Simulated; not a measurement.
# FeSc3C4, a composed functional: a self-consistent calculation at fixed positions

Program: an electronic-structure code (development build), plane waves with its own PAW datasets. The cell is strained, with displaced atoms. It was generated, and needn't be a real material.

## Input

Lengths are in Å, energies in eV and positions fractional. Keys for the starting density, mixing and convergence are left out.

```yaml
crystal:
  lattice:
    - [0.001205, 4.503718, 0.072347]
    - [3.529676, 0.000926, -0.001321]
    - [1.767811, 2.152466, -6.159653]
  atoms:
    - { symbol: Fe, position: [0.009917, 0.493879, 0.999337] }
    - { symbol: Sc, position: [0.500972, 0.006984, 0.994083] }
    - { symbol: Sc, position: [0.817646, 0.812971, 0.377681] }
    - { symbol: Sc, position: [0.185504, 0.185257, 0.625118] }
    - { symbol: C, position: [0.465574, 0.61837, 0.751932] }
    - { symbol: C, position: [0.793722, 0.630248, 0.751219] }
    - { symbol: C, position: [0.533732, 0.375214, 0.254434] }
    - { symbol: C, position: [0.215553, 0.375096, 0.248594] }
kpoints:
  mp_grid: { grid: [4, 5, 3], shift: [0.5, 0.0, 0.5] }
magnetization:
  spin_polarized: false
scf:
  occupations: { method: fermi_dirac }
  lower_state_search: "off"
hamiltonian:
  pseudopotentials: { kind: paw }
  xc: { exchange: r2scan, correlation: pbesol }
basis:
  ecutwfc: 500
```

## Result

- Free energy: -11935.8780 eV per cell, -1491.9847 eV per atom (its zero depends on the PAW datasets)
- Energy extrapolated to zero smearing: -11935.8174 eV per cell
- Valence electrons: 65
- k-points at the start of the run: 30
- Spin: not polarised

Electrons near each atom are the smooth valence density's integral over a sphere (radii in Å: Fe 1.40, Sc 1.40, C 1.06). The spheres may overlap, only waves up to 11 Å⁻¹ are summed, and the values aren't ionic charges.

| Atom | Electrons |
|---|---|
| Fe 1 | 15.95 |
| Sc 2 | 9.70 |
| Sc 3 | 9.60 |
| Sc 4 | 9.62 |
| C 5 | 4.04 |
| C 6 | 4.05 |
| C 7 | 4.05 |
| C 8 | 4.09 |

Long-wave Fourier components of the smooth valence density, as its integral over the cell times exp(-iG·r), in electrons:

| h k l | d, Å | Re | Im |
|---|---|---|---|
| 0 0 1 | 6.193 | 10.7 | 0.54 |
| 1 0 0 | 4.276 | 7.39 | -0.91 |
| 1 0 1 | 4.188 | 6.55 | -0.99 |
| 0 1 1 | 3.395 | -7.71 | -0.52 |
| 0 1 0 | 3.394 | -7.43 | -0.77 |
| 0 0 2 | 3.096 | 8.64 | 0.77 |
| 1 0 -1 | 3.093 | -3.17 | -0.66 |
| 1 0 2 | 2.995 | -2.99 | -0.90 |
| 1 1 1 | 2.779 | -0.62 | 0.05 |
| 1 -1 0 | 2.777 | -0.19 | 0.63 |
| 0 1 2 | 2.684 | -9.26 | -0.32 |
| 0 1 -1 | 2.682 | -9.42 | -0.92 |
| 1 -1 -1 | 2.554 | -23.5 | 1.18 |
| 1 1 0 | 2.553 | -23.3 | 0.80 |

This state isn't known to be the ground state.
